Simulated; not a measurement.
# PrGd2Pd7P4, r2SCAN: a self-consistent calculation at fixed positions

Program: an electronic-structure code (development build), plane waves with its own PAW datasets. The cell is a crystal's, with a point defect. It was generated, and needn't be a real material.

## Input

Lengths are in Å, energies in eV and positions fractional. Keys for the starting density, mixing and convergence are left out.

```yaml
crystal:
  lattice:
    - [-0.043435, 4.119046, 0.031724]
    - [8.044536, -2.142873, 0.005457]
    - [-2.317362, 2.022808, -7.889839]
  atoms:
    - { symbol: Pr, position: [0.70162, 0.659648, 0.303838] }
    - { symbol: Gd, position: [0.314497, 0.320455, 0.687817] }
    - { symbol: Gd, position: [0.993502, 0.000138, 0.991892] }
    - { symbol: Pd, position: [0.505423, 0.260258, 0.264493] }
    - { symbol: Pd, position: [0.483068, 0.711312, 0.739517] }
    - { symbol: Pd, position: [0.279077, 0.95024, 0.369688] }
    - { symbol: Pd, position: [0.723318, 0.005225, 0.638309] }
    - { symbol: Pd, position: [0.175443, 0.4294, 0.088731] }
    - { symbol: Pd, position: [0.817987, 0.587415, 0.925771] }
    - { symbol: Pd, position: [0.010324, 0.526021, 0.513839] }
    - { symbol: P, position: [0.322367, 0.732051, 0.053581] }
    - { symbol: P, position: [0.697071, 0.249778, 0.916061] }
    - { symbol: P, position: [0.085307, 0.829733, 0.623154] }
    - { symbol: P, position: [0.925283, 0.184958, 0.385] }
kpoints:
  mp_grid: { grid: [5, 3, 3], shift: [0.5, 0.5, 0.5] }
magnetization:
  spin_polarized: false
scf:
  occupations: { method: fermi_dirac }
  lower_state_search: standard
hamiltonian:
  pseudopotentials: { kind: paw }
  xc: r2scan
basis:
  ecutwfc: 500
```

## Result

- Free energy: -77573.7385 eV per cell, -5540.9813 eV per atom (its zero depends on the PAW datasets)
- Energy extrapolated to zero smearing: -77573.3786 eV per cell
- Valence electrons: 195
- k-points at the start of the run: 23
- Spin: not polarised

Electrons near each atom are the smooth valence density's integral over a sphere (radii in Å: Pr 1.40, Gd 1.40, Pd 1.40, P 1.39). The spheres may overlap, only waves up to 11 Å⁻¹ are summed, and the values aren't ionic charges.

| Atom | Electrons |
|---|---|
| Pr 1 | 10.41 |
| Gd 2 | 15.80 |
| Gd 3 | 15.77 |
| Pd 4 | 17.33 |
| Pd 5 | 17.38 |
| Pd 6 | 17.30 |
| Pd 7 | 17.44 |
| Pd 8 | 17.34 |
| Pd 9 | 17.42 |
| Pd 10 | 17.36 |
| P 11 | 4.71 |
| P 12 | 4.55 |
| P 13 | 4.86 |
| P 14 | 4.55 |

Long-wave Fourier components of the smooth valence density, as its integral over the cell times exp(-iG·r), in electrons:

| h k l | d, Å | Re | Im |
|---|---|---|---|
| 0 0 1 | 7.899 | -4.58 | 6.96 |
| 0 1 0 | 7.697 | -11.8 | 2.93 |
| 0 1 -1 | 6.503 | 3.17 | 0.55 |
| 0 1 1 | 4.870 | -27.3 | -1.99 |
| 0 1 -2 | 4.001 | 8.91 | 1.14 |
| 0 0 2 | 3.949 | -1.01 | -5.04 |
| 1 -1 1 | 3.935 | -8.62 | 11.2 |
| 0 2 -1 | 3.922 | -7.92 | -3.48 |
| 1 0 0 | 3.917 | 1.59 | -5.54 |
| 0 2 0 | 3.848 | 19.7 | -0.88 |
| 1 -1 0 | 3.827 | 7.91 | -0.37 |
| 1 0 1 | 3.759 | -1.46 | 3.43 |
| 1 0 -1 | 3.303 | 23.9 | 5.72 |
| 1 -2 1 | 3.294 | -28.7 | -4.10 |

This state isn't known to be the ground state.
